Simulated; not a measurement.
# AlC, PBE: a self-consistent calculation at fixed positions

Program: an electronic-structure code (development build), plane waves with its own PAW datasets. The cell is a known structure type with other elements put in, then strained and with its atoms displaced. It was generated, and needn't be a real material.

## Input

Lengths are in Å, energies in eV and positions fractional. Keys for the starting density, mixing and convergence are left out.

```yaml
crystal:
  lattice:
    - [-0.008921, 2.459211, 2.433612]
    - [2.369487, 0.072574, 2.352117]
    - [2.413512, 2.421741, 0.028549]
  atoms:
    - { symbol: Al, position: [0.983303, 0.006632, 0.000548] }
    - { symbol: C, position: [0.262177, 0.26018, 0.241385] }
kpoints:
  mp_grid: { grid: [6, 7, 6], shift: [0.0, 0.5, 0.0] }
magnetization:
  spin_polarized: false
scf:
  occupations: { method: fermi_dirac }
  lower_state_search: "off"
hamiltonian:
  pseudopotentials: { kind: paw }
  xc: pbe
basis:
  ecutwfc: 420
```

## Result

- Free energy: -787.1110 eV per cell, -393.5555 eV per atom (its zero depends on the PAW datasets)
- Energy extrapolated to zero smearing: -787.0875 eV per cell
- Valence electrons: 7
- k-points at the start of the run: 128
- Spin: not polarised

Electrons near each atom are the smooth valence density's integral over a sphere (radii in Å: Al 1.40, C 1.06). The spheres may overlap, only waves up to 11 Å⁻¹ are summed, and the values aren't ionic charges.

| Atom | Electrons |
|---|---|
| Al 1 | 2.54 |
| C 2 | 3.71 |

Long-wave Fourier components of the smooth valence density, as its integral over the cell times exp(-iG·r), in electrons:

| h k l | d, Å | Re | Im |
|---|---|---|---|
| 1 0 0 | 2.812 | 0.14 | -2.20 |
| 1 1 1 | 2.797 | 0.53 | 2.28 |
| 0 0 1 | 2.753 | 0.41 | -2.20 |
| 0 1 0 | 2.687 | 0.10 | -2.13 |
| 1 0 1 | 2.402 | -1.62 | 0.05 |
| 0 1 1 | 2.395 | -1.62 | 0.03 |
| 1 1 0 | 2.376 | -1.59 | 0.27 |
| 2 1 1 | 1.730 | 0.58 | -0.14 |
| 1 1 2 | 1.709 | 0.62 | -0.03 |
| 1 0 -1 | 1.706 | 0.53 | -0.10 |
| 1 -1 0 | 1.683 | 0.47 | -0.02 |
| 1 2 1 | 1.668 | 0.55 | -0.12 |
| 0 1 -1 | 1.652 | 0.50 | -0.08 |
| 2 1 2 | 1.469 | -0.18 | -0.36 |

This state isn't known to be the ground state.
